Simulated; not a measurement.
# Rh2Si6Ba2, PBE0: a self-consistent calculation at fixed positions

Program: an electronic-structure code (development build), plane waves with its own PAW datasets. The cell is a known structure type with other elements put in, at an estimated volume. It was generated, and needn't be a real material.

## Input

Lengths are in Å, energies in eV and positions fractional. Keys for the starting density, mixing and convergence are left out.

```yaml
crystal:
  lattice:
    - [-4.255148, 0.0, 0.0]
    - [0.0, -4.188297, 0.0]
    - [0.0, 2.094148, 11.119626]
  atoms:
    - { symbol: Rh, position: [0.5, 0.6141, 0.2282] }
    - { symbol: Si, position: [0.0, 0.5621, 0.1242] }
    - { symbol: Ba, position: [0.0, 0.1664, 0.3328] }
    - { symbol: Si, position: [0.5, 0.0585, 0.117] }
    - { symbol: Si, position: [0.5, 0.2855, 0.571] }
    - { symbol: Rh, position: [0.5, 0.3935, 0.787] }
    - { symbol: Si, position: [0.5, 0.724, 0.448] }
    - { symbol: Ba, position: [0.0, 0.8275, 0.655] }
    - { symbol: Si, position: [0.0, 0.4457, 0.8914] }
    - { symbol: Si, position: [0.5, 0.9398, 0.8796] }
kpoints:
  mp_grid: { grid: [3, 3, 1], shift: [0, 0, 0] }
magnetization:
  spin_polarized: false
scf:
  occupations: { method: fermi_dirac }
hamiltonian:
  pseudopotentials: { kind: paw }
  xc: pbe0
basis:
  ecutwfc: 420
```

## Result

The hybrid ran on the mesh above. Its free energy and density were then corrected to a 4×5×2 mesh, by adding the change that a PBE run showed between the two meshes.

- Free energy: -28536.3747 eV per cell, -2853.6375 eV per atom (its zero depends on the PAW datasets)
- Valence electrons: 78
- k-points at the start of the run: 4
- Spin: not polarised

Electrons near each atom are the smooth valence density's integral over a sphere (radii in Å: Rh 1.40, Si 1.40, Ba 1.40). The spheres may overlap, only waves up to 11 Å⁻¹ are summed, and the values aren't ionic charges.

| Atom | Electrons |
|---|---|
| Rh 1 | 16.66 |
| Si 2 | 3.31 |
| Ba 3 | 7.54 |
| Si 4 | 3.25 |
| Si 5 | 3.46 |
| Rh 6 | 16.73 |
| Si 7 | 3.43 |
| Ba 8 | 7.55 |
| Si 9 | 3.24 |
| Si 10 | 3.39 |

Long-wave Fourier components of the smooth valence density, as its integral over the cell times exp(-iG·r), in electrons:

| h k l | d, Å | Re | Im |
|---|---|---|---|
| 0 0 1 | 11.120 | 0.34 | -0.47 |
| 0 0 2 | 5.560 | -28.6 | 1.61 |
| 1 0 0 | 4.255 | -19.8 | 0.00 |
| 0 1 0 | 4.116 | -15.9 | 0.73 |
| 0 1 -1 | 4.116 | -15.9 | -0.73 |
| 1 0 1 | 3.974 | -6.77 | -0.38 |
| 1 0 -1 | 3.974 | -6.77 | 0.38 |
| 0 0 3 | 3.707 | -8.76 | 3.44 |
| 0 1 1 | 3.647 | 4.46 | -1.43 |
| 0 1 -2 | 3.647 | 4.48 | 1.43 |
| 1 0 2 | 3.379 | 16.2 | -2.18 |
| 1 0 -2 | 3.379 | 16.2 | 2.18 |
| 0 1 2 | 3.049 | 22.6 | -1.89 |
| 0 1 -3 | 3.049 | 22.6 | 1.88 |

This state isn't known to be the ground state.
